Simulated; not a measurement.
# BiO4H4, B3LYP: a self-consistent calculation at fixed positions

Program: an electronic-structure code (development build), plane waves with its own PAW datasets. The system is an isolated atom, molecule or cluster in a periodic box.

## Input

Lengths are in Å, energies in eV and positions fractional. Keys for the starting density, mixing and convergence are left out.

```yaml
crystal:
  lattice:
    - [13.1108, 0.0, 0.0]
    - [0.0, 13.1108, 0.0]
    - [0.0, 0.0, 13.1108]
  atoms:
    - { symbol: Bi, position: [0.5, 0.5, 0.5] }
    - { symbol: O, position: [0.662652164, 0.5, 0.5] }
    - { symbol: H, position: [0.693924092, 0.5, 0.567120236] }
    - { symbol: O, position: [0.5, 0.662652164, 0.5] }
    - { symbol: H, position: [0.5, 0.693924092, 0.567120236] }
    - { symbol: O, position: [0.337347836, 0.5, 0.5] }
    - { symbol: H, position: [0.306075908, 0.5, 0.567120236] }
    - { symbol: O, position: [0.5, 0.337347836, 0.5] }
    - { symbol: H, position: [0.5, 0.306075908, 0.567120236] }
kpoints:
  mp_grid: { grid: [1, 1, 1], shift: [0, 0, 0] }
magnetization:
  spin_polarized: true
scf:
  occupations: { method: fermi_dirac, width: 0.0545 }
hamiltonian:
  pseudopotentials: { kind: paw }
  xc: b3lyp
basis:
  ecutwfc: 420
```

## Result

- Free energy: -14747.9309 eV per cell, -1638.6590 eV per atom (its zero depends on the PAW datasets)
- Valence electrons: 43
- k-points at the start of the run: 1
- Spin: collinear
- Total spin moment of the cell: about -1.0 μB

Electrons near each atom are the smooth valence density's integral over a sphere (radii in Å: Bi 1.40, O 0.95, H 0.66). The spheres may overlap, only waves up to 11 Å⁻¹ are summed, and the values aren't ionic charges. The spin moments are the program's own, from other spheres that don't overlap.

| Atom | Electrons | Spin moment, μB |
|---|---|---|
| Bi 1 | 12.76 | -0.10 |
| O 2 | 5.78 | -0.06 |
| H 3 | 1.04 | 0.00 |
| O 4 | 5.78 | -0.06 |
| H 5 | 1.04 | 0.00 |
| O 6 | 5.78 | -0.06 |
| H 7 | 1.04 | 0.00 |
| O 8 | 5.78 | -0.06 |
| H 9 | 1.04 | 0.00 |

Long-wave Fourier components of the smooth valence density, as its integral over the cell times exp(-iG·r), in electrons:

| h k l | d, Å | Re | Im |
|---|---|---|---|
| 0 0 1 | 13.111 | -41.7 | 1.13 |
| 0 1 0 | 13.111 | -34.8 | 0.00 |
| 1 0 0 | 13.111 | -34.8 | 0.00 |
| 0 1 1 | 9.271 | 33.8 | -0.77 |
| 0 1 -1 | 9.271 | 33.8 | 0.77 |
| 1 0 1 | 9.271 | 33.8 | -0.77 |
| 1 0 -1 | 9.271 | 33.8 | 0.77 |
| 1 1 0 | 9.271 | 27.0 | 0.00 |
| 1 -1 0 | 9.271 | 27.0 | 0.00 |
| 1 1 1 | 7.569 | -26.2 | 0.42 |
| 1 1 -1 | 7.569 | -26.2 | -0.42 |
| 1 -1 1 | 7.569 | -26.2 | 0.42 |
| 1 -1 -1 | 7.569 | -26.2 | -0.42 |
| 0 0 2 | 6.555 | 38.3 | -1.97 |

This state isn't known to be the ground state.
